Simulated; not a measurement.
# Ru2As4, a composed functional: a self-consistent calculation at fixed positions

Program: an electronic-structure code (development build), plane waves with its own PAW datasets. The cell is disordered. It was generated, and needn't be a real material.

## Input

Lengths are in Å, energies in eV and positions fractional. Keys for the starting density, mixing and convergence are left out.

```yaml
crystal:
  lattice:
    - [4.725581, 0.514652, 0.324003]
    - [-0.818706, 4.966852, 0.350855]
    - [0.0708, -0.243468, 4.378364]
  atoms:
    - { symbol: Ru, position: [0.854675, 0.675231, 0.234949] }
    - { symbol: Ru, position: [0.620107, 0.176398, 0.456341] }
    - { symbol: As, position: [0.334694, 0.723018, 0.45998] }
    - { symbol: As, position: [0.435375, 0.514782, 0.943103] }
    - { symbol: As, position: [0.103847, 0.290827, 0.622754] }
    - { symbol: As, position: [0.203601, 0.083581, 0.109951] }
kpoints:
  mp_grid: { grid: [4, 4, 4], shift: [0.0, 0.5, 0.5] }
magnetization:
  spin_polarized: false
scf:
  occupations: { method: methfessel_paxton, width: 0.1329 }
  lower_state_search: "off"
hamiltonian:
  pseudopotentials: { kind: paw }
  xc:
    exchange: { pbe: { weight: 1.0, kappa: 0.944, mu: 0.2701 } }
    correlation: lda
basis:
  ecutwfc: 420
```

## Result

- Free energy: -31605.1442 eV per cell, -5267.5240 eV per atom (its zero depends on the PAW datasets)
- Energy extrapolated to zero smearing: -31605.1450 eV per cell
- Valence electrons: 92
- k-points at the start of the run: 32
- Spin: not polarised

Electrons near each atom are the smooth valence density's integral over a sphere (radii in Å: Ru 1.40, As 1.40). The spheres may overlap, only waves up to 11 Å⁻¹ are summed, and the values aren't ionic charges.

| Atom | Electrons |
|---|---|
| Ru 1 | 15.12 |
| Ru 2 | 15.14 |
| As 3 | 14.49 |
| As 4 | 14.38 |
| As 5 | 14.46 |
| As 6 | 14.38 |

Long-wave Fourier components of the smooth valence density, as its integral over the cell times exp(-iG·r), in electrons:

| h k l | d, Å | Re | Im |
|---|---|---|---|
| 0 1 0 | 5.039 | -7.10 | -4.99 |
| 1 0 0 | 4.744 | -5.82 | -16.1 |
| 0 0 1 | 4.372 | -10.6 | -13.8 |
| 1 -1 0 | 3.546 | 7.98 | 1.19 |
| 1 1 0 | 3.369 | 1.86 | -5.33 |
| 1 0 1 | 3.349 | 7.91 | -6.97 |
| 0 1 1 | 3.329 | 8.78 | -3.61 |
| 0 1 -1 | 3.276 | -16.8 | 11.5 |
| 1 0 -1 | 3.096 | -6.81 | -1.89 |
| 1 -1 1 | 2.820 | 6.87 | -9.57 |
| 1 1 1 | 2.759 | 0.58 | 0.15 |
| 1 -1 -1 | 2.692 | 44.4 | -11.8 |
| 1 1 -1 | 2.587 | 0.12 | -9.41 |
| 0 2 0 | 2.520 | -12.7 | -21.0 |

This state isn't known to be the ground state.
